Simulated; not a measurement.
# Ce4Rh4Sb4, a composed functional: a self-consistent calculation at fixed positions

Program: an electronic-structure code (development build), plane waves with its own PAW datasets. The cell is strained, with displaced atoms. It was generated, and needn't be a real material.

## Input

Lengths are in Å, energies in eV and positions fractional. Keys for the starting density, mixing and convergence are left out.

```yaml
crystal:
  lattice:
    - [7.336218, 0.059712, 0.000168]
    - [0.037184, 4.651272, 0.041381]
    - [0.000178, 0.070412, 7.827077]
  atoms:
    - { symbol: Ce, position: [0.004318, 0.231055, 0.705527] }
    - { symbol: Ce, position: [0.485083, 0.782983, 0.199566] }
    - { symbol: Ce, position: [0.520786, 0.222214, 0.793489] }
    - { symbol: Ce, position: [0.998784, 0.756593, 0.311873] }
    - { symbol: Rh, position: [0.294777, 0.177632, 0.42225] }
    - { symbol: Rh, position: [0.188976, 0.792571, 0.914521] }
    - { symbol: Rh, position: [0.790334, 0.201707, 0.088475] }
    - { symbol: Rh, position: [0.719352, 0.709818, 0.609133] }
    - { symbol: Sb, position: [0.205674, 0.25841, 0.073009] }
    - { symbol: Sb, position: [0.289243, 0.782782, 0.619041] }
    - { symbol: Sb, position: [0.691901, 0.258575, 0.405275] }
    - { symbol: Sb, position: [0.82046, 0.773505, 0.910758] }
kpoints:
  mp_grid: { grid: [3, 4, 3], shift: [0.0, 0.0, 0.5] }
magnetization:
  spin_polarized: false
scf:
  occupations: { method: fermi_dirac, width: 0.0184 }
  lower_state_search: "off"
hamiltonian:
  pseudopotentials: { kind: paw }
  xc:
    exchange: { pbe: { weight: 1.0, kappa: 0.898, mu: 0.1923 } }
    correlation: pbe
basis:
  ecutwfc: 420
```

## Result

- Free energy: -77590.1088 eV per cell, -6465.8424 eV per atom (its zero depends on the PAW datasets)
- Energy extrapolated to zero smearing: -77590.1056 eV per cell
- Valence electrons: 176
- k-points at the start of the run: 19
- Spin: not polarised

Electrons near each atom are the smooth valence density's integral over a sphere (radii in Å: Ce 1.40, Rh 1.40, Sb 1.40). The spheres may overlap, only waves up to 11 Å⁻¹ are summed, and the values aren't ionic charges.

| Atom | Electrons |
|---|---|
| Ce 1 | 9.43 |
| Ce 2 | 9.36 |
| Ce 3 | 9.39 |
| Ce 4 | 9.33 |
| Rh 5 | 16.38 |
| Rh 6 | 16.55 |
| Rh 7 | 16.38 |
| Rh 8 | 16.34 |
| Sb 9 | 13.34 |
| Sb 10 | 13.53 |
| Sb 11 | 13.32 |
| Sb 12 | 13.48 |

Long-wave Fourier components of the smooth valence density, as its integral over the cell times exp(-iG·r), in electrons:

| h k l | d, Å | Re | Im |
|---|---|---|---|
| 0 0 1 | 7.826 | 2.55 | 5.72 |
| 1 0 0 | 7.335 | 3.95 | -0.13 |
| 1 0 -1 | 5.353 | 15.8 | -3.20 |
| 1 0 1 | 5.352 | 17.0 | 2.79 |
| 0 1 0 | 4.650 | 17.7 | 0.73 |
| 0 1 1 | 4.029 | -21.2 | -0.91 |
| 0 1 -1 | 3.967 | 28.9 | 2.71 |
| 1 1 0 | 3.957 | 1.65 | -3.46 |
| 0 0 2 | 3.913 | 16.4 | -1.16 |
| 1 -1 0 | 3.899 | -1.59 | -14.1 |
| 2 0 0 | 3.668 | -49.7 | -0.77 |
| 1 1 1 | 3.553 | 11.3 | 10.1 |
| 1 -1 -1 | 3.511 | -7.96 | 7.61 |
| 1 1 -1 | 3.510 | 6.12 | 10.3 |

This state isn't known to be the ground state.
